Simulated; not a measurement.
# Rb4Na3S4, PBE: a self-consistent calculation at fixed positions

Program: an electronic-structure code (development build), plane waves with its own PAW datasets. The cell is a crystal's, with a point defect. It was generated, and needn't be a real material.

## Input

Lengths are in Å, energies in eV and positions fractional. Keys for the starting density, mixing and convergence are left out.

```yaml
crystal:
  lattice:
    - [4.59845, -0.015346, -7.470201]
    - [-0.058676, 4.57055, -0.026919]
    - [4.526073, -0.102006, 7.425238]
  atoms:
    - { symbol: Rb, position: [0.170158, 0.495166, 0.827599] }
    - { symbol: Rb, position: [0.663651, 0.488607, 0.313695] }
    - { symbol: Rb, position: [0.072497, 0.011193, 0.425148] }
    - { symbol: Rb, position: [0.573908, 0.999702, 0.920448] }
    - { symbol: Na, position: [0.502391, 0.991409, 0.506707] }
    - { symbol: Na, position: [0.249334, 0.500144, 0.243709] }
    - { symbol: Na, position: [0.747399, 0.5095, 0.751583] }
    - { symbol: S, position: [0.394209, 0.486728, 0.596027] }
    - { symbol: S, position: [0.895218, 0.504127, 0.106753] }
    - { symbol: S, position: [0.349971, 0.986718, 0.143946] }
    - { symbol: S, position: [0.844182, 0.998822, 0.641212] }
kpoints:
  mp_grid: { grid: [3, 4, 3], shift: [0.5, 0.5, 0.0] }
magnetization:
  spin_polarized: false
scf:
  occupations: { method: fermi_dirac }
hamiltonian:
  pseudopotentials: { kind: paw }
  xc: pbe
total_charge: -2
basis:
  ecutwfc: 420
```

## Result

- Free energy: -21135.7829 eV per cell, -1921.4348 eV per atom (its zero depends on the PAW datasets)
- Energy extrapolated to zero smearing: -21135.7268 eV per cell
- Valence electrons: 89
- k-points at the start of the run: 18
- Spin: not polarised

Electrons near each atom are the smooth valence density's integral over a sphere (radii in Å: Rb 1.40, Na 1.40, S 1.32). The spheres may overlap, only waves up to 11 Å⁻¹ are summed, and the values aren't ionic charges.

| Atom | Electrons |
|---|---|
| Rb 1 | 7.51 |
| Rb 2 | 7.53 |
| Rb 3 | 7.52 |
| Rb 4 | 7.52 |
| Na 5 | 8.47 |
| Na 6 | 8.43 |
| Na 7 | 8.42 |
| S 8 | 5.37 |
| S 9 | 5.31 |
| S 10 | 5.35 |
| S 11 | 5.34 |

Long-wave Fourier components of the smooth valence density, as its integral over the cell times exp(-iG·r), in electrons:

| h k l | d, Å | Re | Im |
|---|---|---|---|
| 1 0 0 | 7.814 | -8.82 | 0.16 |
| 0 0 1 | 7.745 | -7.68 | -0.13 |
| 1 0 -1 | 7.447 | 13.5 | 0.01 |
| 0 1 0 | 4.569 | -7.56 | -0.02 |
| 1 0 1 | 4.561 | -7.61 | -0.54 |
| 2 0 -1 | 4.379 | -8.50 | 0.07 |
| 1 0 -2 | 4.343 | -6.92 | -1.37 |
| 0 1 -1 | 3.985 | -7.75 | -0.30 |
| 1 -1 0 | 3.972 | -6.69 | 0.83 |
| 1 1 0 | 3.917 | -7.54 | -0.11 |
| 1 1 -1 | 3.915 | -6.93 | 4.38 |
| 2 0 0 | 3.907 | -6.88 | -3.62 |
| 0 1 1 | 3.888 | -8.38 | 1.44 |
| 1 -1 -1 | 3.874 | -7.67 | 1.60 |

This state isn't known to be the ground state.
